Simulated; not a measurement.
# Pb4O2F2Cl2, LDA: a self-consistent calculation at fixed positions

Program: an electronic-structure code (development build), plane waves with its own PAW datasets. The cell is a slab in vacuum. It was generated, and needn't be a real material.

## Input

Lengths are in Å, energies in eV and positions fractional. Keys for the starting density, mixing and convergence are left out.

```yaml
crystal:
  lattice:
    - [5.735974, 0.0, 0.0]
    - [-0.159994, 5.491679, 0.0]
    - [0.0, 0.0, 17.05115]
  atoms:
    - { symbol: Pb, position: [0.788883, 0.460307, 0.319116] }
    - { symbol: Pb, position: [0.221016, 0.953917, 0.311015] }
    - { symbol: Pb, position: [0.785132, 0.467551, 0.11031] }
    - { symbol: Pb, position: [0.204501, 0.953538, 0.106493] }
    - { symbol: O, position: [0.993608, 0.200537, 0.029702] }
    - { symbol: O, position: [0.005915, 0.708088, 0.027023] }
    - { symbol: F, position: [0.491295, 0.203616, 0.032315] }
    - { symbol: F, position: [0.495232, 0.646104, 0.039255] }
    - { symbol: Cl, position: [0.772008, 0.959137, 0.19853] }
    - { symbol: Cl, position: [0.205268, 0.451335, 0.207883] }
kpoints:
  mp_grid: { grid: [3, 4, 1], shift: [0.5, 0.0, 0.0] }
magnetization:
  spin_polarized: false
scf:
  occupations: { method: fermi_dirac, width: 0.0747 }
  lower_state_search: "off"
hamiltonian:
  pseudopotentials: { kind: paw }
  xc: lda
basis:
  ecutwfc: 420
```

## Result

- Free energy: -51187.4992 eV per cell, -5118.7499 eV per atom (its zero depends on the PAW datasets)
- Energy extrapolated to zero smearing: -51187.3953 eV per cell
- Valence electrons: 96
- k-points at the start of the run: 7
- Spin: not polarised

Electrons near each atom are the smooth valence density's integral over a sphere (radii in Å: Pb 1.40, O 0.95, F 0.96, Cl 1.28). The spheres may overlap, only waves up to 11 Å⁻¹ are summed, and the values aren't ionic charges.

| Atom | Electrons |
|---|---|
| Pb 1 | 11.79 |
| Pb 2 | 11.78 |
| Pb 3 | 11.87 |
| Pb 4 | 11.90 |
| O 5 | 5.29 |
| O 6 | 5.33 |
| F 7 | 6.52 |
| F 8 | 6.55 |
| Cl 9 | 6.11 |
| Cl 10 | 6.11 |

Long-wave Fourier components of the smooth valence density, as its integral over the cell times exp(-iG·r), in electrons:

| h k l | d, Å | Re | Im |
|---|---|---|---|
| 0 0 1 | 17.051 | 39.9 | -60.3 |
| 0 0 2 | 8.526 | 0.46 | -23.3 |
| 1 0 0 | 5.734 | 10.7 | -0.30 |
| 0 0 3 | 5.684 | 22.0 | -18.6 |
| 0 1 0 | 5.492 | -2.10 | 0.11 |
| 1 0 1 | 5.434 | 0.93 | -9.74 |
| 1 0 -1 | 5.434 | 1.04 | 8.47 |
| 0 1 1 | 5.227 | -0.30 | 0.47 |
| 0 1 -1 | 5.227 | -1.59 | -1.02 |
| 1 0 2 | 4.758 | -5.32 | -0.99 |
| 1 0 -2 | 4.758 | -5.37 | 1.23 |
| 0 1 2 | 4.617 | -0.92 | -0.90 |
| 0 1 -2 | 4.617 | -2.09 | -0.90 |
| 0 0 4 | 4.263 | 0.21 | -34.7 |

This state isn't known to be the ground state.
